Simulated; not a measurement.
# SnCl2N2H4, PBEsol: a self-consistent calculation at fixed positions

Program: an electronic-structure code (development build), plane waves with its own PAW datasets. The cell is a known structure type with other elements put in, at an estimated volume, with no exact symmetry. It was generated, and needn't be a real material.

## Input

Lengths are in Å, energies in eV and positions fractional. Keys for the starting density, mixing and convergence are left out.

```yaml
crystal:
  lattice:
    - [-0.03066135, 3.85253724, 0.03120192]
    - [6.25864405, -1.97672922, -0.08066455]
    - [1.65318765, -0.05948903, -5.4908861]
  atoms:
    - { symbol: Sn, position: [0.985353, 0.997646, 0.00275] }
    - { symbol: Cl, position: [0.884332, 0.764665, 0.750686] }
    - { symbol: Cl, position: [0.129806, 0.243808, 0.242908] }
    - { symbol: "N", position: [0.590781, 0.21932, 0.757073] }
    - { symbol: "N", position: [0.371077, 0.763938, 0.232161] }
    - { symbol: H, position: [0.60108, 0.2057, 0.567276] }
    - { symbol: H, position: [0.407821, 0.795108, 0.417189] }
    - { symbol: H, position: [0.696185, 0.398234, 0.764889] }
    - { symbol: H, position: [0.307254, 0.593993, 0.218528] }
kpoints:
  mp_grid: { grid: [5, 3, 4], shift: [0.0, 0.5, 0.5] }
magnetization:
  spin_polarized: false
scf:
  occupations: { method: gaussian, width: 0.2068 }
  lower_state_search: "off"
hamiltonian:
  pseudopotentials: { kind: paw }
  xc: pbesol
basis:
  ecutwfc: 420
```

## Result

- Free energy: -8893.7528 eV per cell, -988.1948 eV per atom (its zero depends on the PAW datasets)
- Energy extrapolated to zero smearing: -8893.7528 eV per cell
- Valence electrons: 42
- k-points at the start of the run: 30
- Spin: not polarised

Electrons near each atom are the smooth valence density's integral over a sphere (radii in Å: Sn 1.40, Cl 1.28, N 1.02, H 0.66). The spheres may overlap, only waves up to 11 Å⁻¹ are summed, and the values aren't ionic charges.

| Atom | Electrons |
|---|---|
| Sn 1 | 12.08 |
| Cl 2 | 6.23 |
| Cl 3 | 6.22 |
| N 4 | 4.92 |
| N 5 | 4.94 |
| H 6 | 0.78 |
| H 7 | 0.75 |
| H 8 | 0.76 |
| H 9 | 0.82 |

Long-wave Fourier components of the smooth valence density, as its integral over the cell times exp(-iG·r), in electrons:

| h k l | d, Å | Re | Im |
|---|---|---|---|
| 0 1 0 | 5.959 | 12.9 | 0.19 |
| 0 0 1 | 5.473 | 11.2 | -0.18 |
| 0 1 1 | 4.808 | 9.73 | 0.88 |
| 1 -1 0 | 3.676 | 8.76 | 0.25 |
| 1 0 0 | 3.654 | 8.09 | -0.10 |
| 0 1 -1 | 3.539 | 8.37 | -0.18 |
| 1 -1 -1 | 3.216 | -2.46 | 0.87 |
| 1 0 1 | 3.151 | -2.16 | -0.04 |
| 0 2 1 | 3.022 | 8.42 | 0.31 |
| 0 2 0 | 2.980 | -5.98 | -0.06 |
| 1 0 -1 | 2.938 | 18.4 | 0.77 |
| 1 -1 1 | 2.910 | 18.4 | 0.95 |
| 0 1 2 | 2.827 | 7.22 | -0.10 |
| 1 -2 0 | 2.780 | 8.49 | 0.44 |

This state isn't known to be the ground state.
